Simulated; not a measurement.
# Ca6Re2P4, PBE: a self-consistent calculation at fixed positions

Program: an electronic-structure code (development build), plane waves with its own PAW datasets. The cell is a known structure type with other elements put in, then strained and with its atoms displaced. It was generated, and needn't be a real material.

## Input

Lengths are in Å, energies in eV and positions fractional. Keys for the starting density, mixing and convergence are left out.

```yaml
crystal:
  lattice:
    - [-0.091581, -0.019787, 6.382213]
    - [7.203165, -0.025451, -0.10207]
    - [3.622584, 6.877479, -3.263622]
  atoms:
    - { symbol: Ca, position: [0.315518, 0.465194, 0.051192] }
    - { symbol: Ca, position: [0.736578, 0.502876, 0.989532] }
    - { symbol: Re, position: [0.23975, 0.007329, 0.020132] }
    - { symbol: Re, position: [0.755551, 0.990214, 0.99786] }
    - { symbol: P, position: [0.132656, 0.073709, 0.230988] }
    - { symbol: P, position: [0.90525, 0.90799, 0.804091] }
    - { symbol: P, position: [0.403716, 0.268425, 0.843652] }
    - { symbol: P, position: [0.588605, 0.73436, 0.156445] }
    - { symbol: Ca, position: [0.270533, 0.047314, 0.602133] }
    - { symbol: Ca, position: [0.658056, 0.004341, 0.398524] }
    - { symbol: Ca, position: [0.183649, 0.585016, 0.405647] }
    - { symbol: Ca, position: [0.791144, 0.401384, 0.632837] }
kpoints:
  mp_grid: { grid: [3, 3, 3], shift: [0.5, 0.5, 0.5] }
magnetization:
  spin_polarized: false
scf:
  occupations: { method: fermi_dirac }
  lower_state_search: "off"
hamiltonian:
  pseudopotentials: { kind: paw }
  xc: pbe
basis:
  ecutwfc: 420
```

## Result

- Free energy: -35664.6364 eV per cell, -2972.0530 eV per atom (its zero depends on the PAW datasets)
- Energy extrapolated to zero smearing: -35664.4718 eV per cell
- Valence electrons: 110
- k-points at the start of the run: 14
- Spin: not polarised

Electrons near each atom are the smooth valence density's integral over a sphere (radii in Å: Ca 1.40, Re 1.40, P 1.39). The spheres may overlap, only waves up to 11 Å⁻¹ are summed, and the values aren't ionic charges.

| Atom | Electrons |
|---|---|
| Ca 1 | 8.53 |
| Ca 2 | 8.49 |
| Re 3 | 13.68 |
| Re 4 | 13.62 |
| P 5 | 4.59 |
| P 6 | 4.54 |
| P 7 | 4.70 |
| P 8 | 4.72 |
| Ca 9 | 8.43 |
| Ca 10 | 8.41 |
| Ca 11 | 8.37 |
| Ca 12 | 8.36 |

Long-wave Fourier components of the smooth valence density, as its integral over the cell times exp(-iG·r), in electrons:

| h k l | d, Å | Re | Im |
|---|---|---|---|
| 0 0 1 | 6.880 | 23.0 | -2.29 |
| 0 1 0 | 6.399 | 17.9 | -4.44 |
| 0 1 1 | 6.361 | 17.6 | -0.01 |
| 1 0 -1 | 5.802 | 2.69 | 0.18 |
| 1 0 0 | 5.774 | -3.54 | -1.04 |
| 1 -1 -1 | 4.845 | 4.81 | -2.24 |
| 1 1 0 | 4.709 | -2.54 | -0.31 |
| 1 -1 0 | 3.961 | 2.73 | -3.64 |
| 1 -1 -2 | 3.961 | 12.1 | 6.63 |
| 1 1 -1 | 3.903 | -3.74 | -2.35 |
| 0 1 -1 | 3.881 | -1.19 | 1.59 |
| 1 1 1 | 3.869 | 10.6 | 0.69 |
| 0 1 2 | 3.856 | 0.52 | 2.11 |
| 1 0 -2 | 3.736 | 1.74 | -0.89 |

This state isn't known to be the ground state.
